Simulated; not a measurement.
# Mn2Nb2N8, revPBE: a self-consistent calculation at fixed positions

Program: an electronic-structure code (development build), plane waves with its own PAW datasets. The cell is a known structure type with other elements put in, at an estimated volume. It was generated, and needn't be a real material.

## Input

Lengths are in Å, energies in eV and positions fractional. Keys for the starting density, mixing and convergence are left out.

```yaml
crystal:
  lattice:
    - [0.0, 3.83169132, 0.0]
    - [6.19826525, -1.91584616, 0.0]
    - [2.01246117, 0.0, -6.34409168]
  atoms:
    - { symbol: Mn, position: [0.1947, 0.3894, 0.1998] }
    - { symbol: Mn, position: [0.8053, 0.6106, 0.8002] }
    - { symbol: Nb, position: [0.1026, 0.2052, 0.7678] }
    - { symbol: Nb, position: [0.8974, 0.7948, 0.2322] }
    - { symbol: "N", position: [0.263, 0.526, 0.857] }
    - { symbol: "N", position: [0.737, 0.474, 0.143] }
    - { symbol: "N", position: [0.36, 0.72, 0.202] }
    - { symbol: "N", position: [0.64, 0.28, 0.798] }
    - { symbol: "N", position: [0.059, 0.118, 0.133] }
    - { symbol: "N", position: [0.941, 0.882, 0.867] }
    - { symbol: "N", position: [0.137, 0.274, 0.488] }
    - { symbol: "N", position: [0.863, 0.726, 0.512] }
kpoints:
  mp_grid: { grid: [5, 3, 3], shift: [0.5, 0.0, 0.5] }
magnetization:
  spin_polarized: false
scf:
  occupations: { method: fermi_dirac }
  lower_state_search: "off"
hamiltonian:
  pseudopotentials: { kind: paw }
  xc: revpbe
basis:
  ecutwfc: 420
```

## Result

- Free energy: -19994.9745 eV per cell, -1666.2479 eV per atom (its zero depends on the PAW datasets)
- Energy extrapolated to zero smearing: -19994.8107 eV per cell
- Valence electrons: 96
- k-points at the start of the run: 23
- Spin: not polarised

Electrons near each atom are the smooth valence density's integral over a sphere (radii in Å: Mn 1.40, Nb 1.40, N 1.02). The spheres may overlap, only waves up to 11 Å⁻¹ are summed, and the values aren't ionic charges.

| Atom | Electrons |
|---|---|
| Mn 1 | 15.53 |
| Mn 2 | 15.53 |
| Nb 3 | 12.45 |
| Nb 4 | 12.45 |
| N 5 | 4.72 |
| N 6 | 4.72 |
| N 7 | 4.88 |
| N 8 | 4.88 |
| N 9 | 4.87 |
| N 10 | 4.87 |
| N 11 | 4.95 |
| N 12 | 4.95 |

Long-wave Fourier components of the smooth valence density, as its integral over the cell times exp(-iG·r), in electrons:

| h k l | d, Å | Re | Im |
|---|---|---|---|
| 0 0 1 | 6.344 | 16.2 | 0.00 |
| 0 1 0 | 5.908 | -19.8 | 0.00 |
| 0 1 1 | 5.174 | -0.19 | 0.00 |
| 0 1 -1 | 3.790 | -8.80 | 0.00 |
| 1 -1 0 | 3.645 | 27.2 | 0.00 |
| 1 0 0 | 3.645 | 27.2 | 0.00 |
| 1 0 1 | 3.296 | -10.9 | 0.00 |
| 1 -1 -1 | 3.296 | -10.9 | 0.00 |
| 0 1 2 | 3.231 | 4.54 | 0.00 |
| 0 0 2 | 3.172 | -32.1 | 0.00 |
| 0 2 1 | 3.055 | 29.9 | 0.00 |
| 1 0 -1 | 3.040 | 13.8 | 0.00 |
| 1 -1 1 | 3.040 | 13.8 | 0.00 |
| 0 2 0 | 2.954 | -13.4 | 0.00 |

This state isn't known to be the ground state.
